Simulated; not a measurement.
# I2O2Br2, PBEsol: a self-consistent calculation at fixed positions

Program: an electronic-structure code (development build), plane waves with its own PAW datasets. The cell is a known structure type with other elements put in, at an estimated volume. It was generated, and needn't be a real material.

## Input

Lengths are in Å, energies in eV and positions fractional. Keys for the starting density, mixing and convergence are left out.

```yaml
crystal:
  lattice:
    - [4.372855, 0.0, 0.0]
    - [0.0, 4.026444, 0.0]
    - [0.0, 0.0, 9.84845]
  atoms:
    - { symbol: I, position: [0.25, 0.75, 0.1108] }
    - { symbol: I, position: [0.75, 0.25, 0.8892] }
    - { symbol: O, position: [0.25, 0.25, 0.945] }
    - { symbol: O, position: [0.75, 0.75, 0.055] }
    - { symbol: Br, position: [0.25, 0.25, 0.328] }
    - { symbol: Br, position: [0.75, 0.75, 0.672] }
kpoints:
  mp_grid: { grid: [4, 5, 2], shift: [0.0, 0.0, 0.0] }
magnetization:
  spin_polarized: false
scf:
  occupations: { method: cold, width: 0.0508 }
  lower_state_search: "off"
hamiltonian:
  pseudopotentials: { kind: paw }
  xc: pbesol
basis:
  ecutwfc: 420
```

## Result

- Free energy: -21452.1020 eV per cell, -3575.3503 eV per atom (its zero depends on the PAW datasets)
- Energy extrapolated to zero smearing: -21452.1029 eV per cell
- Valence electrons: 60
- k-points at the start of the run: 18
- Spin: not polarised

Electrons near each atom are the smooth valence density's integral over a sphere (radii in Å: I 1.40, O 0.95, Br 1.40). The spheres may overlap, only waves up to 11 Å⁻¹ are summed, and the values aren't ionic charges.

| Atom | Electrons |
|---|---|
| I 1 | 14.82 |
| I 2 | 14.82 |
| O 3 | 5.44 |
| O 4 | 5.44 |
| Br 5 | 5.91 |
| Br 6 | 5.91 |

Long-wave Fourier components of the smooth valence density, as its integral over the cell times exp(-iG·r), in electrons:

| h k l | d, Å | Re | Im |
|---|---|---|---|
| 0 0 1 | 9.848 | 29.3 | 0.00 |
| 0 0 2 | 4.924 | 7.41 | 0.00 |
| 1 0 1 | 3.997 | -19.5 | 0.00 |
| 1 0 -1 | 3.997 | 19.5 | 0.00 |
| 0 1 1 | 3.727 | 11.3 | 0.00 |
| 0 1 -1 | 3.727 | -11.3 | 0.00 |
| 0 0 3 | 3.283 | 0.78 | 0.00 |
| 1 0 2 | 3.270 | -9.79 | 0.00 |
| 1 0 -2 | 3.270 | 9.79 | 0.00 |
| 0 1 2 | 3.117 | 30.9 | 0.00 |
| 0 1 -2 | 3.117 | -30.9 | 0.00 |
| 1 1 0 | 2.962 | 5.62 | 0.00 |
| 1 -1 0 | 2.962 | -5.62 | 0.00 |
| 1 1 1 | 2.837 | 8.97 | 0.00 |

This state isn't known to be the ground state.
